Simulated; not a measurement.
# Fe2O2Cl2, PBE +U: a self-consistent calculation at fixed positions

Program: an electronic-structure code (development build), plane waves with its own PAW datasets. The cell matches entry 9009191 of the Crystallography Open Database, at 1.006 times its volume per atom.

## Input

Lengths are in Å, energies in eV and positions fractional. Keys for the starting density, mixing and convergence are left out.

```yaml
crystal:
  lattice:
    - [3.75761928, 0.0, 0.0]
    - [0.0, 3.30670496, 0.0]
    - [0.0, 0.0, 7.66554333]
  atoms:
    - { symbol: Fe, position: [0.0, 0.5, 0.097], spin: 4.0 }
    - { symbol: Fe, position: [0.5, 0.0, 0.903], spin: -4.0 }
    - { symbol: O, position: [0.0, 0.0, 0.917] }
    - { symbol: O, position: [0.5, 0.5, 0.083] }
    - { symbol: Cl, position: [0.0, 0.0, 0.305] }
    - { symbol: Cl, position: [0.5, 0.5, 0.695] }
kpoints:
  mp_grid: { grid: [5, 5, 3], shift: [0.0, 0.5, 0.5] }
magnetization:
  spin_polarized: true
scf:
  occupations: { method: cold, width: 0.0934 }
hamiltonian:
  pseudopotentials: { kind: paw }
  xc: pbe
  hubbard:
    projectors: all-electron-ortho-atomic
    sites: [{ species: Fe, l: d, u_eff: 5.92 }]
basis:
  ecutwfc: 420
```

## Result

- Free energy: -12250.0701 eV per cell, -2041.6784 eV per atom (its zero depends on the PAW datasets)
- Energy extrapolated to zero smearing: -12250.0701 eV per cell
- Valence electrons: 58
- k-points at the start of the run: 18
- Spin: collinear
- Total spin moment of the cell: about 0.0 μB

Electrons near each atom are the smooth valence density's integral over a sphere (radii in Å: Fe 1.40, O 0.95, Cl 1.28). The spheres may overlap, only waves up to 11 Å⁻¹ are summed, and the values aren't ionic charges. The spin moments are the program's own, from other spheres that don't overlap.

| Atom | Electrons | Spin moment, μB |
|---|---|---|
| Fe 1 | 15.94 | 3.79 |
| Fe 2 | 15.94 | -3.79 |
| O 3 | 5.79 | -0.02 |
| O 4 | 5.79 | 0.02 |
| Cl 5 | 6.31 | 0.20 |
| Cl 6 | 6.31 | -0.20 |

Long-wave Fourier components of the smooth valence density, as its integral over the cell times exp(-iG·r), in electrons:

| h k l | d, Å | Re | Im |
|---|---|---|---|
| 0 0 1 | 7.665 | 30.0 | 0.00 |
| 0 0 2 | 3.833 | 6.51 | 0.00 |
| 1 0 1 | 3.374 | 0.00 | -16.3 |
| 1 0 -1 | 3.374 | 0.00 | 16.3 |
| 0 1 1 | 3.036 | 0.00 | 10.5 |
| 0 1 -1 | 3.036 | 0.00 | -10.5 |
| 1 0 2 | 2.683 | 0.00 | -8.83 |
| 1 0 -2 | 2.683 | 0.00 | 8.83 |
| 0 0 3 | 2.555 | -0.56 | 0.00 |
| 0 1 2 | 2.504 | 0.00 | 28.7 |
| 0 1 -2 | 2.504 | 0.00 | -28.7 |
| 1 1 0 | 2.482 | -6.93 | 0.00 |
| 1 -1 0 | 2.482 | -6.93 | 0.00 |
| 1 1 1 | 2.362 | -10.7 | 0.00 |

This state isn't known to be the ground state.
